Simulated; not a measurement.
# BrH3Ba2, r2SCANh: a self-consistent calculation at fixed positions

Program: an electronic-structure code (development build), plane waves with its own PAW datasets. The cell is strained, with displaced atoms. It was generated, and needn't be a real material.

## Input

Lengths are in Å, energies in eV and positions fractional. Keys for the starting density, mixing and convergence are left out.

```yaml
crystal:
  lattice:
    - [2.145438, 3.789915, -0.004732]
    - [-2.184831, 3.812659, 0.018361]
    - [-0.03916, 0.013343, 7.46874]
  atoms:
    - { symbol: Br, position: [0.016705, 0.98965, 0.495489] }
    - { symbol: H, position: [0.324946, 0.336688, 0.145854] }
    - { symbol: H, position: [0.664409, 0.674732, 0.859409] }
    - { symbol: H, position: [0.003305, 0.005717, 0.99642] }
    - { symbol: Ba, position: [0.325773, 0.330217, 0.801438] }
    - { symbol: Ba, position: [0.667138, 0.663786, 0.193303] }
kpoints:
  mp_grid: { grid: [3, 3, 2], shift: [0, 0, 0] }
magnetization:
  spin_polarized: false
scf:
  occupations: { method: fermi_dirac }
hamiltonian:
  pseudopotentials: { kind: paw }
  xc: r2scanh
basis:
  ecutwfc: 500
```

## Result

The hybrid ran on the mesh above. Its free energy and density were then corrected to a 5×5×3 mesh, by adding the change that an r2SCAN run showed between the two meshes.

- Free energy: -14776.5034 eV per cell, -2462.7506 eV per atom (its zero depends on the PAW datasets)
- Valence electrons: 30
- k-points at the start of the run: 10
- Spin: not polarised

Electrons near each atom are the smooth valence density's integral over a sphere (radii in Å: Br 1.40, H 0.66, Ba 1.40). The spheres may overlap, only waves up to 11 Å⁻¹ are summed, and the values aren't ionic charges.

| Atom | Electrons |
|---|---|
| Br 1 | 6.15 |
| H 2 | 0.68 |
| H 3 | 0.68 |
| H 4 | 0.62 |
| Ba 5 | 7.36 |
| Ba 6 | 7.37 |

Long-wave Fourier components of the smooth valence density, as the integral over the cell of the density times exp(-iG·r), in electrons:

| h k l | d, Å | Re | Im |
|---|---|---|---|
| 0 0 1 | 7.468 | 1.65 | -0.09 |
| 1 1 0 | 3.801 | -1.07 | -0.43 |
| 0 1 0 | 3.779 | -0.77 | 0.18 |
| 1 0 0 | 3.746 | -0.57 | -0.58 |
| 0 0 2 | 3.734 | -2.96 | 0.04 |
| 1 1 1 | 3.392 | -10.2 | -0.47 |
| 0 1 1 | 3.387 | 0.99 | -0.06 |
| 1 1 -1 | 3.383 | 0.80 | 0.27 |
| 1 0 -1 | 3.358 | -10.0 | 0.42 |
| 0 1 -1 | 3.357 | -10.0 | -0.22 |
| 1 0 1 | 3.338 | 1.11 | 0.46 |
| 0 1 2 | 2.671 | 6.87 | 0.61 |
| 1 1 2 | 2.668 | 3.79 | -0.07 |
| 1 1 -2 | 2.659 | 6.90 | -0.28 |

This state isn't known to be the ground state.
